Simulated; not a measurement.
# Rh2Bi2, r2SCAN with spin-orbit coupling: a self-consistent calculation at fixed positions

Program: an electronic-structure code (development build), plane waves with its own PAW datasets. The cell matches entry 9008914 of the Crystallography Open Database, at 0.981 times its volume per atom.

## Input

Lengths are in Å, energies in eV and positions fractional. Keys for the starting density, mixing and convergence are left out.

```yaml
crystal:
  lattice:
    - [4.068494, 0.0, 0.0]
    - [-2.034247, 3.523421, 0.0]
    - [0.0, 0.0, 5.627719]
  atoms:
    - { symbol: Rh, position: [0.0, 0.0, 0.0], spin: 1, spin_axis: [0.0, 0.0, 1.0] }
    - { symbol: Rh, position: [0.0, 0.0, 0.5], spin: 1, spin_axis: [0.0, 0.0, 1.0] }
    - { symbol: Bi, position: [0.33333, 0.66667, 0.25] }
    - { symbol: Bi, position: [0.66666, 0.33333, 0.75] }
kpoints:
  mp_grid: { grid: [5, 5, 3], shift: [0.0, 0.0, 0.0] }
magnetization:
  noncollinear: true
  spin_orbit: true
scf:
  occupations: { method: fermi_dirac }
hamiltonian:
  pseudopotentials: { kind: paw_fr }
  xc: r2scan
basis:
  ecutwfc: 500
```

## Result

- Free energy: -37572.0655 eV per cell, -9393.0164 eV per atom (its zero depends on the PAW datasets)
- Energy extrapolated to zero smearing: -37572.0361 eV per cell
- Valence electrons: 64
- k-points at the start of the run: 10
- Spin: spinor wavefunctions, with every site's spin moment under 0.01 μB

Electrons near each atom are the smooth valence density's integral over a sphere (radii in Å: Rh 1.40, Bi 1.40). The spheres may overlap, only waves up to 11 Å⁻¹ are summed, and the values aren't ionic charges.

| Atom | Electrons |
|---|---|
| Rh 1 | 16.45 |
| Rh 2 | 16.45 |
| Bi 3 | 13.05 |
| Bi 4 | 13.05 |

Long-wave Fourier components of the smooth valence density, as its integral over the cell times exp(-iG·r), in electrons:

| h k l | d, Å | Re | Im |
|---|---|---|---|
| 1 0 0 | 3.523 | 15.0 | 0.00 |
| 1 -1 0 | 3.523 | 15.0 | 0.00 |
| 0 1 0 | 3.523 | 15.0 | 0.00 |
| 0 1 1 | 2.986 | 13.6 | 0.00 |
| 0 1 -1 | 2.986 | -13.6 | 0.00 |
| 1 0 1 | 2.986 | -13.6 | 0.00 |
| 1 0 -1 | 2.986 | 13.6 | 0.00 |
| 1 -1 1 | 2.986 | 13.6 | 0.00 |
| 1 -1 -1 | 2.986 | -13.6 | 0.00 |
| 0 0 2 | 2.814 | 5.68 | 0.00 |
| 1 0 2 | 2.199 | 20.5 | 0.00 |
| 1 0 -2 | 2.199 | 20.5 | 0.00 |
| 1 -1 2 | 2.199 | 20.5 | 0.00 |
| 1 -1 -2 | 2.199 | 20.5 | 0.00 |

This state isn't known to be the ground state.
